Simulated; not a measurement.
# Au2Ag4, r2SCAN with spin-orbit coupling: a self-consistent calculation at fixed positions

Program: an electronic-structure code (development build), plane waves with its own PAW datasets. The cell is a known structure type with other elements put in, at an estimated volume. It was generated, and needn't be a real material.

## Input

Lengths are in Å, energies in eV and positions fractional. Keys for the starting density, mixing and convergence are left out.

```yaml
crystal:
  lattice:
    - [-2.204474, 3.512618, 3.862051]
    - [4.408948, 0.0, 0.0]
    - [2.204474, 3.512618, -3.862051]
  atoms:
    - { symbol: Au, position: [0.8, 0.55, 0.7] }
    - { symbol: Au, position: [0.2, 0.45, 0.3] }
    - { symbol: Ag, position: [0.22, 0.16, 0.9] }
    - { symbol: Ag, position: [0.6, 0.16, 0.28] }
    - { symbol: Ag, position: [0.78, 0.84, 0.1] }
    - { symbol: Ag, position: [0.4, 0.84, 0.72] }
kpoints:
  mp_grid: { grid: [4, 5, 4], shift: [0.5, 0.5, 0.5] }
magnetization:
  noncollinear: true
  spin_orbit: true
scf:
  occupations: { method: fermi_dirac }
hamiltonian:
  pseudopotentials: { kind: paw_fr }
  xc: r2scan
basis:
  ecutwfc: 500
```

## Result

- Free energy: -56660.3369 eV per cell, -9443.3895 eV per atom (its zero depends on the PAW datasets)
- Energy extrapolated to zero smearing: -56660.3081 eV per cell
- Valence electrons: 114
- k-points at the start of the run: 26
- Spin: spinor wavefunctions, with every site's spin moment under 0.01 μB

Electrons near each atom are the smooth valence density's integral over a sphere (radii in Å: Au 1.40, Ag 1.40). The spheres may overlap, only waves up to 11 Å⁻¹ are summed, and the values aren't ionic charges.

| Atom | Electrons |
|---|---|
| Au 1 | 17.65 |
| Au 2 | 17.65 |
| Ag 3 | 18.13 |
| Ag 4 | 18.13 |
| Ag 5 | 18.13 |
| Ag 6 | 18.13 |

Long-wave Fourier components of the smooth valence density, as its integral over the cell times exp(-iG·r), in electrons:

| h k l | d, Å | Re | Im |
|---|---|---|---|
| 0 0 1 | 5.197 | 10.4 | 0.00 |
| 1 0 0 | 5.197 | -10.4 | 0.00 |
| 1 0 -1 | 3.862 | -2.22 | 0.00 |
| 0 1 0 | 3.829 | 4.69 | 0.00 |
| 1 -1 -1 | 3.829 | 4.71 | 0.00 |
| 1 0 1 | 3.513 | 14.2 | 0.00 |
| 0 1 -1 | 2.685 | 27.8 | 0.00 |
| 1 1 0 | 2.685 | -27.8 | 0.00 |
| 1 -1 -2 | 2.685 | 27.8 | 0.00 |
| 2 -1 -1 | 2.685 | -27.8 | 0.00 |
| 0 0 2 | 2.599 | -30.4 | 0.00 |
| 2 0 0 | 2.599 | -30.4 | 0.00 |
| 0 1 2 | 2.588 | 36.7 | 0.00 |
| 1 1 1 | 2.588 | 36.7 | 0.00 |

This state isn't known to be the ground state.
